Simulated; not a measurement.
# Se4Tl2In2, PBE: a self-consistent calculation at fixed positions

Program: an electronic-structure code (development build), plane waves with its own PAW datasets. The cell is a known structure type with other elements put in, then strained and with its atoms displaced. It was generated, and needn't be a real material.

## Input

Lengths are in Å, energies in eV and positions fractional. Keys for the starting density, mixing and convergence are left out.

```yaml
crystal:
  lattice:
    - [3.945572, -0.003986, -0.003325]
    - [-1.976238, 3.414446, -0.009637]
    - [-0.012916, -0.050692, 15.317692]
  atoms:
    - { symbol: Se, position: [0.327043, 0.688952, 0.597969] }
    - { symbol: Se, position: [0.587825, 0.361979, 0.072993] }
    - { symbol: Se, position: [0.343917, 0.643106, 0.919599] }
    - { symbol: Se, position: [0.659478, 0.307693, 0.402434] }
    - { symbol: Tl, position: [0.37776, 0.657205, 0.243759] }
    - { symbol: Tl, position: [0.683446, 0.414099, 0.766151] }
    - { symbol: In, position: [0.041643, 0.005268, 0.984308] }
    - { symbol: In, position: [0.028993, 0.947089, 0.515559] }
kpoints:
  mp_grid: { grid: [5, 5, 2], shift: [0.0, 0.0, 0.0] }
magnetization:
  spin_polarized: false
scf:
  occupations: { method: fermi_dirac }
  lower_state_search: "off"
hamiltonian:
  pseudopotentials: { kind: paw }
  xc: pbe
basis:
  ecutwfc: 420
```

## Result

- Free energy: -55960.7857 eV per cell, -6995.0982 eV per atom (its zero depends on the PAW datasets)
- Energy extrapolated to zero smearing: -55960.7748 eV per cell
- Valence electrons: 116
- k-points at the start of the run: 26
- Spin: not polarised

Electrons near each atom are the smooth valence density's integral over a sphere (radii in Å: Se 1.40, Tl 1.40, In 1.40). The spheres may overlap, only waves up to 11 Å⁻¹ are summed, and the values aren't ionic charges.

| Atom | Electrons |
|---|---|
| Se 1 | 15.21 |
| Se 2 | 15.23 |
| Se 3 | 15.33 |
| Se 4 | 14.95 |
| Tl 5 | 11.15 |
| Tl 6 | 11.17 |
| In 7 | 11.88 |
| In 8 | 11.54 |

Long-wave Fourier components of the smooth valence density, as the integral over the cell of the density times exp(-iG·r), in electrons:

| h k l | d, Å | Re | Im |
|---|---|---|---|
| 0 0 1 | 15.317 | 3.90 | 3.07 |
| 0 0 2 | 7.659 | 27.2 | 2.21 |
| 0 0 3 | 5.106 | 6.67 | 6.45 |
| 0 0 4 | 3.829 | 4.77 | -2.74 |
| 1 -1 0 | 3.419 | -3.63 | -6.92 |
| 1 0 0 | 3.413 | -21.1 | -6.12 |
| 0 1 0 | 3.412 | -18.4 | 5.10 |
| 1 -1 1 | 3.338 | 5.71 | 0.53 |
| 0 1 -1 | 3.335 | 4.23 | -1.92 |
| 1 -1 -1 | 3.335 | 16.3 | 2.37 |
| 1 0 -1 | 3.334 | -12.8 | -8.46 |
| 1 0 1 | 3.328 | 1.37 | 3.00 |
| 0 1 1 | 3.326 | -17.4 | -4.06 |
| 0 1 -2 | 3.125 | 6.90 | 0.03 |

This state isn't known to be the ground state.
